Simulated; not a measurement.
# Ca4As2, r2SCAN: a self-consistent calculation at fixed positions

Program: an electronic-structure code (development build), plane waves with its own PAW datasets. The cell is strained, with displaced atoms. It was generated, and needn't be a real material.

## Input

Lengths are in Å, energies in eV and positions fractional. Keys for the starting density, mixing and convergence are left out.

```yaml
crystal:
  lattice:
    - [-0.034236, 4.677126, 0.024466]
    - [4.693543, -0.034236, -0.046048]
    - [2.407029, 2.280333, -7.776692]
  atoms:
    - { symbol: Ca, position: [0.456738, 0.963204, 0.021136] }
    - { symbol: Ca, position: [0.030478, 0.500016, 0.001589] }
    - { symbol: Ca, position: [0.287432, 0.314175, 0.347346] }
    - { symbol: Ca, position: [0.676553, 0.669294, 0.659678] }
    - { symbol: As, position: [0.124377, 0.126411, 0.748143] }
    - { symbol: As, position: [0.869184, 0.837138, 0.288633] }
kpoints:
  mp_grid: { grid: [4, 4, 3], shift: [0.5, 0.5, 0.0] }
magnetization:
  spin_polarized: false
scf:
  occupations: { method: fermi_dirac }
  lower_state_search: "off"
hamiltonian:
  pseudopotentials: { kind: paw }
  xc: r2scan
basis:
  ecutwfc: 500
```

## Result

- Free energy: -17022.1049 eV per cell, -2837.0175 eV per atom (its zero depends on the PAW datasets)
- Energy extrapolated to zero smearing: -17022.0947 eV per cell
- Valence electrons: 70
- k-points at the start of the run: 24
- Spin: not polarised

Electrons near each atom are the smooth valence density's integral over a sphere (radii in Å: Ca 1.40, As 1.40). The spheres may overlap, only waves up to 11 Å⁻¹ are summed, and the values aren't ionic charges.

| Atom | Electrons |
|---|---|
| Ca 1 | 8.49 |
| Ca 2 | 8.48 |
| Ca 3 | 8.35 |
| Ca 4 | 8.34 |
| As 5 | 14.08 |
| As 6 | 14.11 |

Long-wave Fourier components of the smooth valence density, as its integral over the cell times exp(-iG·r), in electrons:

| h k l | d, Å | Re | Im |
|---|---|---|---|
| 0 0 1 | 7.764 | 4.38 | -0.64 |
| 0 1 1 | 4.516 | 10.2 | 0.55 |
| 1 0 0 | 4.491 | 12.5 | -3.58 |
| 0 1 0 | 4.468 | 8.54 | 3.08 |
| 1 0 1 | 4.465 | 6.73 | -4.73 |
| 0 0 2 | 3.882 | -13.9 | 3.52 |
| 0 1 2 | 3.511 | -5.34 | 2.09 |
| 1 0 -1 | 3.488 | -5.46 | -4.37 |
| 1 0 2 | 3.452 | -6.49 | 3.54 |
| 0 1 -1 | 3.443 | -6.88 | -1.35 |
| 1 -1 0 | 3.337 | 21.7 | -0.45 |
| 1 1 1 | 3.289 | 21.9 | 1.11 |
| 1 -1 -1 | 3.090 | -18.8 | -0.58 |
| 1 -1 1 | 3.042 | -20.9 | 2.38 |

This state isn't known to be the ground state.
